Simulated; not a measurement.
# Sr2F8Cu2, a composed functional: a self-consistent calculation at fixed positions

Program: an electronic-structure code (development build), plane waves with its own PAW datasets. The cell matches entry 1534089 of the Crystallography Open Database, at 1.003 times its volume per atom.

## Input

Lengths are in Å, energies in eV and positions fractional. Keys for the starting density, mixing and convergence are left out.

```yaml
crystal:
  lattice:
    - [0.0, 5.648725, 0.0]
    - [5.648725, 0.0, 0.0]
    - [2.824362, 2.824362, -5.341413]
  atoms:
    - { symbol: Sr, position: [0.25, 0.25, 0.5] }
    - { symbol: Sr, position: [0.75, 0.75, 0.5] }
    - { symbol: F, position: [0.7878, 0.2878, 0.754] }
    - { symbol: F, position: [0.2878, 0.4582, 0.754] }
    - { symbol: F, position: [0.4582, 0.9582, 0.754] }
    - { symbol: F, position: [0.9582, 0.7878, 0.754] }
    - { symbol: F, position: [0.7122, 0.5418, 0.246] }
    - { symbol: F, position: [0.2122, 0.7122, 0.246] }
    - { symbol: F, position: [0.0418, 0.2122, 0.246] }
    - { symbol: F, position: [0.5418, 0.0418, 0.246] }
    - { symbol: Cu, position: [0.5, 0.0, 0.0] }
    - { symbol: Cu, position: [0.0, 0.5, 0.0] }
kpoints:
  mp_grid: { grid: [4, 4, 4], shift: [0.0, 0.0, 0.0] }
magnetization:
  spin_polarized: false
scf:
  occupations: { method: gaussian, width: 0.0542 }
  lower_state_search: "off"
hamiltonian:
  pseudopotentials: { kind: paw }
  xc: { exchange: { pbe: 0.39, slater: 0.61 }, correlation: lda }
basis:
  ecutwfc: 420
```

## Result

- Free energy: -26625.5833 eV per cell, -2218.7986 eV per atom (its zero depends on the PAW datasets)
- Energy extrapolated to zero smearing: -26625.5668 eV per cell
- Valence electrons: 114
- k-points at the start of the run: 13
- Spin: not polarised

Electrons near each atom are the smooth valence density's integral over a sphere (radii in Å: Sr 1.40, F 0.96, Cu 1.40). The spheres may overlap, only waves up to 11 Å⁻¹ are summed, and the values aren't ionic charges.

| Atom | Electrons |
|---|---|
| Sr 1 | 8.01 |
| Sr 2 | 8.01 |
| F 3 | 6.71 |
| F 4 | 6.71 |
| F 5 | 6.71 |
| F 6 | 6.71 |
| F 7 | 6.71 |
| F 8 | 6.71 |
| F 9 | 6.71 |
| F 10 | 6.71 |
| Cu 11 | 19.29 |
| Cu 12 | 19.29 |

Long-wave Fourier components of the smooth valence density, as its integral over the cell times exp(-iG·r), in electrons:

| h k l | d, Å | Re | Im |
|---|---|---|---|
| 0 0 1 | 5.341 | 20.7 | 0.00 |
| 1 1 1 | 3.994 | -32.5 | 0.00 |
| 1 -1 0 | 3.994 | -32.5 | 0.00 |
| 1 1 0 | 3.199 | -39.9 | 0.00 |
| 1 1 2 | 3.199 | -39.9 | 0.00 |
| 1 -1 1 | 3.199 | -39.9 | 0.00 |
| 1 -1 -1 | 3.199 | -39.9 | 0.00 |
| 0 2 1 | 2.824 | 16.3 | 0.00 |
| 2 0 1 | 2.824 | 16.3 | 0.00 |
| 0 0 2 | 2.671 | -5.63 | 0.00 |
| 0 2 0 | 2.497 | 18.5 | 0.00 |
| 0 2 2 | 2.497 | 18.5 | 0.00 |
| 2 0 0 | 2.497 | 18.5 | 0.00 |
| 2 0 2 | 2.497 | 18.5 | 0.00 |

This state isn't known to be the ground state.
